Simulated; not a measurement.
# Sn4Pt, PBE: a self-consistent calculation at fixed positions

Program: an electronic-structure code (development build), plane waves with its own PAW datasets. The system is an isolated atom, molecule or cluster in a periodic box.

## Input

Lengths are in Å, energies in eV and positions fractional. Keys for the starting density, mixing and convergence are left out.

```yaml
crystal:
  lattice:
    - [12.498357, 0.0, 0.0]
    - [0.0, 12.498357, 0.0]
    - [0.0, 0.0, 12.498357]
  atoms:
    - { symbol: Sn, position: [0.5, 0.677035867, 0.404528104] }
    - { symbol: Pt, position: [0.5, 0.5, 0.5] }
    - { symbol: Sn, position: [0.5, 0.321713398, 0.403801731] }
    - { symbol: Sn, position: [0.324747869, 0.569977207, 0.568384766] }
    - { symbol: Sn, position: [0.675252131, 0.569977207, 0.568384766] }
kpoints:
  mp_grid: { grid: [1, 1, 1], shift: [0.0, 0.0, 0.0] }
magnetization:
  spin_polarized: false
scf:
  occupations: { method: gaussian, width: 0.0224 }
  lower_state_search: "off"
hamiltonian:
  pseudopotentials: { kind: paw }
  xc: pbe
basis:
  ecutwfc: 420
```

## Result

- Free energy: -36614.8741 eV per cell, -7322.9748 eV per atom (its zero depends on the PAW datasets)
- Energy extrapolated to zero smearing: -36614.8741 eV per cell
- Valence electrons: 74
- k-points at the start of the run: 1
- Spin: not polarised

Electrons near each atom are the smooth valence density's integral over a sphere (radii in Å: Sn 1.40, Pt 1.40). The spheres may overlap, only waves up to 11 Å⁻¹ are summed, and the values aren't ionic charges.

| Atom | Electrons |
|---|---|
| Sn 1 | 12.16 |
| Pt 2 | 17.17 |
| Sn 3 | 12.10 |
| Sn 4 | 12.14 |
| Sn 5 | 12.14 |

Long-wave Fourier components of the smooth valence density, as its integral over the cell times exp(-iG·r), in electrons:

| h k l | d, Å | Re | Im |
|---|---|---|---|
| 0 0 1 | 12.498 | -64.0 | -3.99 |
| 0 1 0 | 12.498 | -53.7 | 11.4 |
| 1 0 0 | 12.498 | -56.5 | 0.00 |
| 0 1 1 | 8.838 | 43.0 | -13.3 |
| 0 1 -1 | 8.838 | 52.2 | -6.58 |
| 1 0 1 | 8.838 | 48.9 | 9.76 |
| 1 0 -1 | 8.838 | 48.9 | -9.76 |
| 1 1 0 | 8.838 | 38.9 | -4.90 |
| 1 -1 0 | 8.838 | 38.9 | 4.90 |
| 1 1 1 | 7.216 | -32.8 | 2.41 |
| 1 1 -1 | 7.216 | -36.7 | 6.23 |
| 1 -1 1 | 7.216 | -36.7 | -6.23 |
| 1 -1 -1 | 7.216 | -32.8 | -2.41 |
| 0 0 2 | 6.249 | 40.0 | 4.19 |

This state isn't known to be the ground state.
